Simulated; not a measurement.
# SnTl2Cl6, PBE with spin-orbit coupling: a self-consistent calculation at fixed positions

Program: an electronic-structure code (development build), plane waves with its own PAW datasets. The cell is strained, with displaced atoms. It was generated, and needn't be a real material.

## Input

Lengths are in Å, energies in eV and positions fractional. Keys for the starting density, mixing and convergence are left out.

```yaml
crystal:
  lattice:
    - [0.005455, 4.910602, 4.837614]
    - [5.206144, -0.15784, 5.000909]
    - [5.149814, 5.017566, -0.101509]
  atoms:
    - { symbol: Sn, position: [0.968176, 0.019728, 0.014246] }
    - { symbol: Tl, position: [0.223829, 0.271252, 0.243305] }
    - { symbol: Tl, position: [0.724967, 0.731874, 0.761298] }
    - { symbol: Cl, position: [0.767053, 0.194206, 0.257377] }
    - { symbol: Cl, position: [0.246931, 0.760974, 0.21445] }
    - { symbol: Cl, position: [0.26716, 0.738268, 0.801946] }
    - { symbol: Cl, position: [0.774597, 0.258103, 0.758528] }
    - { symbol: Cl, position: [0.257406, 0.223961, 0.733035] }
    - { symbol: Cl, position: [0.761707, 0.790849, 0.169514] }
kpoints:
  mp_grid: { grid: [3, 3, 3], shift: [0.0, 0.5, 0.5] }
magnetization:
  noncollinear: true
  spin_orbit: true
scf:
  occupations: { method: fermi_dirac, width: 0.0138 }
hamiltonian:
  pseudopotentials: { kind: paw_fr }
  xc: pbe
basis:
  ecutwfc: 420
```

## Result

- Free energy: -35470.5959 eV per cell, -3941.1773 eV per atom (its zero depends on the PAW datasets)
- Energy extrapolated to zero smearing: -35470.5959 eV per cell
- Valence electrons: 82
- k-points at the start of the run: 14
- Spin: spinor wavefunctions, with every site's spin moment under 0.01 μB

Electrons near each atom are the smooth valence density's integral over a sphere (radii in Å: Sn 1.40, Tl 1.40, Cl 1.28). The spheres may overlap, only waves up to 11 Å⁻¹ are summed, and the values aren't ionic charges.

| Atom | Electrons |
|---|---|
| Sn 1 | 12.72 |
| Tl 2 | 11.07 |
| Tl 3 | 11.10 |
| Cl 4 | 6.35 |
| Cl 5 | 6.23 |
| Cl 6 | 6.21 |
| Cl 7 | 6.29 |
| Cl 8 | 6.21 |
| Cl 9 | 6.34 |

Long-wave Fourier components of the smooth valence density, as its integral over the cell times exp(-iG·r), in electrons:

| h k l | d, Å | Re | Im |
|---|---|---|---|
| 0 1 0 | 5.991 | 13.1 | -1.04 |
| 0 0 1 | 5.904 | 18.3 | -0.34 |
| 1 1 1 | 5.741 | 18.8 | -0.29 |
| 1 0 0 | 5.732 | 12.5 | 1.99 |
| 0 1 1 | 5.175 | 1.88 | 0.96 |
| 1 0 1 | 5.037 | 1.41 | -2.39 |
| 1 1 0 | 4.965 | 2.43 | -1.22 |
| 0 1 -1 | 3.633 | 17.3 | 7.21 |
| 1 -1 0 | 3.627 | 16.3 | 8.41 |
| 1 2 1 | 3.604 | 17.1 | -2.46 |
| 1 1 2 | 3.593 | 17.0 | 6.91 |
| 1 0 -1 | 3.562 | 16.7 | 6.52 |
| 2 1 1 | 3.446 | 15.4 | 4.45 |
| 0 2 1 | 3.135 | 8.38 | -3.25 |

This state isn't known to be the ground state.
